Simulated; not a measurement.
# Mo2Br8O2, a composed functional: a self-consistent calculation at fixed positions

Program: an electronic-structure code (development build), plane waves with its own PAW datasets. The cell is a known structure type with other elements put in, at an estimated volume. It was generated, and needn't be a real material.

## Input

Lengths are in Å, energies in eV and positions fractional. Keys for the starting density, mixing and convergence are left out.

```yaml
crystal:
  lattice:
    - [6.527669, 0.0, 0.0]
    - [-0.371519, 7.542291, 0.0]
    - [-2.179187, -1.846177, 6.875363]
  atoms:
    - { symbol: Mo, position: [0.08, 0.267, 0.202] }
    - { symbol: Mo, position: [0.92, 0.733, 0.798] }
    - { symbol: Br, position: [0.835, 0.108, 0.328] }
    - { symbol: Br, position: [0.165, 0.892, 0.672] }
    - { symbol: Br, position: [0.814, 0.137, 0.88] }
    - { symbol: Br, position: [0.186, 0.863, 0.12] }
    - { symbol: Br, position: [0.364, 0.277, 0.515] }
    - { symbol: Br, position: [0.636, 0.723, 0.485] }
    - { symbol: Br, position: [0.345, 0.313, 0.065] }
    - { symbol: Br, position: [0.655, 0.687, 0.935] }
    - { symbol: O, position: [0.999, 0.488, 0.262] }
    - { symbol: O, position: [0.001, 0.512, 0.738] }
kpoints:
  mp_grid: { grid: [3, 3, 3], shift: [0.0, 0.0, 0.5] }
magnetization:
  spin_polarized: false
scf:
  occupations: { method: gaussian, width: 0.1345 }
  lower_state_search: "off"
hamiltonian:
  pseudopotentials: { kind: paw }
  xc: { exchange: r2scan, correlation: pbesol }
basis:
  ecutwfc: 500
```

## Result

- Free energy: -33486.6781 eV per cell, -2790.5565 eV per atom (its zero depends on the PAW datasets)
- Energy extrapolated to zero smearing: -33486.6781 eV per cell
- Valence electrons: 96
- k-points at the start of the run: 14
- Spin: not polarised

Electrons near each atom are the smooth valence density's integral over a sphere (radii in Å: Mo 1.40, Br 1.40, O 0.95). The spheres may overlap, only waves up to 11 Å⁻¹ are summed, and the values aren't ionic charges.

| Atom | Electrons |
|---|---|
| Mo 1 | 12.99 |
| Mo 2 | 12.99 |
| Br 3 | 6.11 |
| Br 4 | 6.11 |
| Br 5 | 6.15 |
| Br 6 | 6.15 |
| Br 7 | 6.09 |
| Br 8 | 6.09 |
| Br 9 | 6.18 |
| Br 10 | 6.18 |
| O 11 | 5.58 |
| O 12 | 5.58 |

Long-wave Fourier components of the smooth valence density, as its integral over the cell times exp(-iG·r), in electrons:

| h k l | d, Å | Re | Im |
|---|---|---|---|
| 0 1 0 | 7.284 | -3.48 | 0.00 |
| 0 0 1 | 6.875 | 8.20 | 0.00 |
| 1 0 0 | 6.192 | 28.1 | 0.00 |
| 0 1 -1 | 5.808 | 25.2 | 0.00 |
| 1 0 -1 | 5.545 | 18.5 | 0.00 |
| 1 -1 0 | 5.043 | 10.2 | 0.00 |
| 1 1 -1 | 4.631 | 14.3 | 0.00 |
| 0 1 1 | 4.456 | -23.3 | 0.00 |
| 1 1 0 | 4.449 | -15.4 | 0.00 |
| 1 -1 -1 | 4.221 | -19.0 | 0.00 |
| 1 0 1 | 4.018 | -3.82 | 0.00 |
| 1 -1 1 | 3.927 | 20.0 | 0.00 |
| 0 2 0 | 3.642 | -19.8 | 0.00 |
| 0 2 -1 | 3.631 | -10.7 | 0.00 |

This state isn't known to be the ground state.
